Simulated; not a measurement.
# N2La2In2Te6, RPBE: a self-consistent calculation at fixed positions

Program: an electronic-structure code (development build), plane waves with its own PAW datasets. The cell is a known structure type with other elements put in, at an estimated volume. It was generated, and needn't be a real material.

## Input

Lengths are in Å, energies in eV and positions fractional. Keys for the starting density, mixing and convergence are left out.

```yaml
crystal:
  lattice:
    - [4.374197, 0.0, 0.0]
    - [2.187099, -8.013013, 0.0]
    - [0.0, 0.0, -11.653276]
  atoms:
    - { symbol: "N", position: [0.74199, 0.51602, 0.75] }
    - { symbol: "N", position: [0.25801, 0.48398, 0.25] }
    - { symbol: La, position: [0.0, 0.0, 0.0] }
    - { symbol: La, position: [0.0, 0.0, 0.5] }
    - { symbol: In, position: [0.45906, 0.08188, 0.75] }
    - { symbol: In, position: [0.54094, 0.91812, 0.25] }
    - { symbol: Te, position: [0.37257, 0.25486, 0.93407] }
    - { symbol: Te, position: [0.62743, 0.74514, 0.43407] }
    - { symbol: Te, position: [0.62743, 0.74514, 0.06593] }
    - { symbol: Te, position: [0.37257, 0.25486, 0.56593] }
    - { symbol: Te, position: [0.05849, 0.88302, 0.75] }
    - { symbol: Te, position: [0.94151, 0.11698, 0.25] }
kpoints:
  mp_grid: { grid: [4, 3, 2], shift: [0.0, 0.5, 0.5] }
magnetization:
  spin_polarized: false
scf:
  occupations: { method: fermi_dirac, width: 0.0315 }
  lower_state_search: "off"
hamiltonian:
  pseudopotentials: { kind: paw }
  xc: rpbe
basis:
  ecutwfc: 420
```

## Result

- Free energy: -66428.4193 eV per cell, -5535.7016 eV per atom (its zero depends on the PAW datasets)
- Energy extrapolated to zero smearing: -66428.3379 eV per cell
- Valence electrons: 154
- k-points at the start of the run: 7
- Spin: not polarised

Electrons near each atom are the smooth valence density's integral over a sphere (radii in Å: N 1.02, La 1.40, In 1.40, Te 1.40). The spheres may overlap, only waves up to 11 Å⁻¹ are summed, and the values aren't ionic charges.

| Atom | Electrons |
|---|---|
| N 1 | 4.10 |
| N 2 | 4.10 |
| La 3 | 8.31 |
| La 4 | 8.31 |
| In 5 | 11.76 |
| In 6 | 11.76 |
| Te 7 | 14.23 |
| Te 8 | 14.23 |
| Te 9 | 14.23 |
| Te 10 | 14.23 |
| Te 11 | 14.29 |
| Te 12 | 14.29 |

Long-wave Fourier components of the smooth valence density, as its integral over the cell times exp(-iG·r), in electrons:

| h k l | d, Å | Re | Im |
|---|---|---|---|
| 0 1 0 | 8.013 | 49.3 | 0.00 |
| 0 1 1 | 6.603 | 14.1 | 0.00 |
| 0 1 -1 | 6.603 | -14.1 | 0.00 |
| 0 0 2 | 5.827 | -5.14 | 0.00 |
| 0 1 2 | 4.713 | -14.6 | 0.00 |
| 0 1 -2 | 4.713 | -14.6 | 0.00 |
| 1 0 0 | 4.220 | -17.3 | 0.00 |
| 1 1 0 | 4.220 | -17.3 | 0.00 |
| 0 2 0 | 4.006 | -14.6 | 0.00 |
| 1 0 1 | 3.968 | 18.4 | 0.00 |
| 1 0 -1 | 3.968 | -18.4 | 0.00 |
| 1 1 1 | 3.968 | -18.4 | 0.00 |
| 1 1 -1 | 3.968 | 18.4 | 0.00 |
| 0 2 1 | 3.789 | -6.42 | 0.00 |

This state isn't known to be the ground state.
